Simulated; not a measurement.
# As2Si2Bi2, r2SCAN: a self-consistent calculation at fixed positions

Program: an electronic-structure code (development build), plane waves with its own PAW datasets. The cell is a known structure type with other elements put in, at an estimated volume. It was generated, and needn't be a real material.

## Input

Lengths are in Å, energies in eV and positions fractional. Keys for the starting density, mixing and convergence are left out.

```yaml
crystal:
  lattice:
    - [3.829129, 0.0, 0.0]
    - [0.0, 3.829129, 0.0]
    - [0.0, 0.0, 8.664791]
  atoms:
    - { symbol: As, position: [0.25, 0.25, 0.6117] }
    - { symbol: As, position: [0.75, 0.75, 0.3883] }
    - { symbol: Si, position: [0.75, 0.25, 0.0] }
    - { symbol: Si, position: [0.25, 0.75, 0.0] }
    - { symbol: Bi, position: [0.25, 0.25, 0.2558] }
    - { symbol: Bi, position: [0.75, 0.75, 0.7442] }
kpoints:
  mp_grid: { grid: [5, 5, 2], shift: [0.5, 0.5, 0.0] }
magnetization:
  spin_polarized: false
scf:
  occupations: { method: fermi_dirac }
  lower_state_search: "off"
hamiltonian:
  pseudopotentials: { kind: paw }
  xc: r2scan
basis:
  ecutwfc: 500
```

## Result

- Free energy: -35825.4874 eV per cell, -5970.9146 eV per atom (its zero depends on the PAW datasets)
- Energy extrapolated to zero smearing: -35825.4355 eV per cell
- Valence electrons: 68
- k-points at the start of the run: 12
- Spin: not polarised

Electrons near each atom are the smooth valence density's integral over a sphere (radii in Å: As 1.40, Si 1.40, Bi 1.40). The spheres may overlap, only waves up to 11 Å⁻¹ are summed, and the values aren't ionic charges.

| Atom | Electrons |
|---|---|
| As 1 | 13.92 |
| As 2 | 13.92 |
| Si 3 | 3.22 |
| Si 4 | 3.22 |
| Bi 5 | 12.85 |
| Bi 6 | 12.85 |

Long-wave Fourier components of the smooth valence density, as its integral over the cell times exp(-iG·r), in electrons:

| h k l | d, Å | Re | Im |
|---|---|---|---|
| 0 0 1 | 8.665 | -15.8 | 0.00 |
| 0 0 2 | 4.332 | -12.9 | 0.00 |
| 0 1 1 | 3.502 | -4.01 | 0.00 |
| 0 1 -1 | 3.502 | 4.01 | 0.00 |
| 1 0 1 | 3.502 | -4.01 | 0.00 |
| 1 0 -1 | 3.502 | 4.01 | 0.00 |
| 0 0 3 | 2.888 | 13.4 | 0.00 |
| 0 1 2 | 2.869 | -18.1 | 0.00 |
| 0 1 -2 | 2.869 | 18.1 | 0.00 |
| 1 0 2 | 2.869 | -18.1 | 0.00 |
| 1 0 -2 | 2.869 | 18.1 | 0.00 |
| 1 1 0 | 2.708 | -31.2 | 0.00 |
| 1 -1 0 | 2.708 | 31.2 | 0.00 |
| 1 1 1 | 2.584 | 15.4 | 0.00 |

This state isn't known to be the ground state.
